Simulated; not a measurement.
# Mg3Bi3Ce3, PBEsol: a self-consistent calculation at fixed positions

Program: an electronic-structure code (development build), plane waves with its own PAW datasets. The cell is a known structure type with other elements put in, then strained and with its atoms displaced. It was generated, and needn't be a real material.

## Input

Lengths are in Å, energies in eV and positions fractional. Keys for the starting density, mixing and convergence are left out.

```yaml
crystal:
  lattice:
    - [3.775474, 6.549533, 0.00913]
    - [-3.763647, 6.542705, -0.000771]
    - [0.006059, 0.002954, 4.63602]
  atoms:
    - { symbol: Mg, position: [0.738013, 0.262855, 0.443605] }
    - { symbol: Mg, position: [0.251553, 0.933492, 0.43817] }
    - { symbol: Mg, position: [0.001675, 0.709316, 0.548683] }
    - { symbol: Bi, position: [0.984965, 0.015835, 0.973737] }
    - { symbol: Bi, position: [0.657125, 0.6867, 0.484061] }
    - { symbol: Bi, position: [0.318724, 0.35983, 0.564924] }
    - { symbol: Ce, position: [0.393148, 0.573117, 0.014475] }
    - { symbol: Ce, position: [0.620889, 0.951084, 0.96863] }
    - { symbol: Ce, position: [0.996149, 0.386682, 0.061668] }
kpoints:
  mp_grid: { grid: [3, 3, 4], shift: [0.5, 0.5, 0.5] }
magnetization:
  spin_polarized: false
scf:
  occupations: { method: fermi_dirac, width: 0.034 }
  lower_state_search: "off"
hamiltonian:
  pseudopotentials: { kind: paw }
  xc: pbesol
basis:
  ecutwfc: 420
```

## Result

- Free energy: -61917.0371 eV per cell, -6879.6708 eV per atom (its zero depends on the PAW datasets)
- Energy extrapolated to zero smearing: -61916.9841 eV per cell
- Valence electrons: 111
- k-points at the start of the run: 18
- Spin: not polarised

Electrons near each atom are the smooth valence density's integral over a sphere (radii in Å: Mg 1.40, Bi 1.40, Ce 1.40). The spheres may overlap, only waves up to 11 Å⁻¹ are summed, and the values aren't ionic charges.

| Atom | Electrons |
|---|---|
| Mg 1 | 9.04 |
| Mg 2 | 9.07 |
| Mg 3 | 9.21 |
| Bi 4 | 13.13 |
| Bi 5 | 13.20 |
| Bi 6 | 13.16 |
| Ce 7 | 9.46 |
| Ce 8 | 9.44 |
| Ce 9 | 9.45 |

Long-wave Fourier components of the smooth valence density, as its integral over the cell times exp(-iG·r), in electrons:

| h k l | d, Å | Re | Im |
|---|---|---|---|
| 1 1 0 | 6.546 | 4.23 | 1.05 |
| 1 0 0 | 6.538 | 3.80 | 1.01 |
| 0 1 0 | 6.528 | -1.87 | 5.00 |
| 0 0 1 | 4.636 | -11.4 | -0.55 |
| 1 0 1 | 3.787 | 11.3 | 1.76 |
| 1 1 1 | 3.786 | -4.54 | -4.44 |
| 0 1 -1 | 3.783 | 12.3 | -4.94 |
| 1 1 -1 | 3.781 | 18.3 | 3.43 |
| 2 1 0 | 3.780 | 13.5 | -2.00 |
| 0 1 1 | 3.777 | 9.41 | -5.02 |
| 1 0 -1 | 3.777 | 5.61 | 1.21 |
| 1 2 0 | 3.774 | 15.4 | -13.3 |
| 1 -1 0 | 3.769 | 10.5 | 5.79 |
| 2 2 0 | 3.273 | 4.16 | -4.58 |

This state isn't known to be the ground state.
